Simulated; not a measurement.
# Cu2Bi4O8, a composed functional: a self-consistent calculation at fixed positions

Program: an electronic-structure code (development build), plane waves with its own PAW datasets. The cell is a slab in vacuum. It was generated, and needn't be a real material.

## Input

Lengths are in Å, energies in eV and positions fractional. Keys for the starting density, mixing and convergence are left out.

```yaml
crystal:
  lattice:
    - [6.650716, 0.0, 0.0]
    - [-1.014084, -6.579158, 0.0]
    - [0.0, 0.0, 12.252208]
  atoms:
    - { symbol: Cu, position: [0.902934, 0.076148, 0.102475] }
    - { symbol: Cu, position: [0.743997, 0.223137, 0.30135] }
    - { symbol: Bi, position: [0.358496, 0.977995, 0.167965] }
    - { symbol: Bi, position: [0.760677, 0.589956, 0.102577] }
    - { symbol: Bi, position: [0.246726, 0.395492, 0.299473] }
    - { symbol: Bi, position: [0.828477, 0.788281, 0.372354] }
    - { symbol: O, position: [0.979744, 0.175125, 0.378056] }
    - { symbol: O, position: [0.618341, 0.971408, 0.335856] }
    - { symbol: O, position: [0.521482, 0.277599, 0.219607] }
    - { symbol: O, position: [0.878419, 0.498376, 0.258349] }
    - { symbol: O, position: [0.196752, 0.216415, 0.142465] }
    - { symbol: O, position: [0.959712, 0.83764, 0.179316] }
    - { symbol: O, position: [0.632789, 0.944115, 0.060527] }
    - { symbol: O, position: [0.887654, 0.316875, 0.021691] }
kpoints:
  mp_grid: { grid: [3, 3, 1], shift: [0.0, 0.5, 0.0] }
magnetization:
  spin_polarized: false
scf:
  occupations: { method: fermi_dirac }
  lower_state_search: "off"
hamiltonian:
  pseudopotentials: { kind: paw }
  xc:
    exchange: { pbe: { weight: 1.0, kappa: 0.553, mu: 0.2054 } }
    correlation: { pbe: { weight: 1.0, beta: 0.0547 } }
basis:
  ecutwfc: 420
```

## Result

- Free energy: -67228.5297 eV per cell, -4802.0378 eV per atom (its zero depends on the PAW datasets)
- Energy extrapolated to zero smearing: -67228.4583 eV per cell
- Valence electrons: 146
- k-points at the start of the run: 5
- Spin: not polarised

Electrons near each atom are the smooth valence density's integral over a sphere (radii in Å: Cu 1.40, Bi 1.40, O 0.95). The spheres may overlap, only waves up to 11 Å⁻¹ are summed, and the values aren't ionic charges.

| Atom | Electrons |
|---|---|
| Cu 1 | 18.95 |
| Cu 2 | 19.51 |
| Bi 3 | 12.76 |
| Bi 4 | 12.69 |
| Bi 5 | 12.62 |
| Bi 6 | 12.71 |
| O 7 | 5.50 |
| O 8 | 5.65 |
| O 9 | 5.62 |
| O 10 | 5.58 |
| O 11 | 5.60 |
| O 12 | 5.60 |
| O 13 | 5.50 |
| O 14 | 5.46 |

Long-wave Fourier components of the smooth valence density, as its integral over the cell times exp(-iG·r), in electrons:

| h k l | d, Å | Re | Im |
|---|---|---|---|
| 0 0 1 | 12.252 | 24.4 | -107 |
| 0 1 0 | 6.579 | 22.4 | -26.6 |
| 1 0 0 | 6.573 | 20.9 | 42.6 |
| 0 0 2 | 6.126 | -31.0 | -15.3 |
| 0 1 1 | 5.796 | -12.3 | -18.1 |
| 0 1 -1 | 5.796 | 32.3 | 10.9 |
| 1 0 1 | 5.792 | 30.7 | -4.50 |
| 1 0 -1 | 5.792 | -19.9 | 16.8 |
| 1 -1 0 | 5.051 | 2.81 | 10.7 |
| 1 -1 1 | 4.669 | 3.75 | -1.76 |
| 1 -1 -1 | 4.669 | -1.49 | -1.84 |
| 0 1 2 | 4.483 | 7.11 | 1.17 |
| 0 1 -2 | 4.483 | 0.93 | 30.0 |
| 1 0 2 | 4.481 | 3.22 | 2.43 |

This state isn't known to be the ground state.
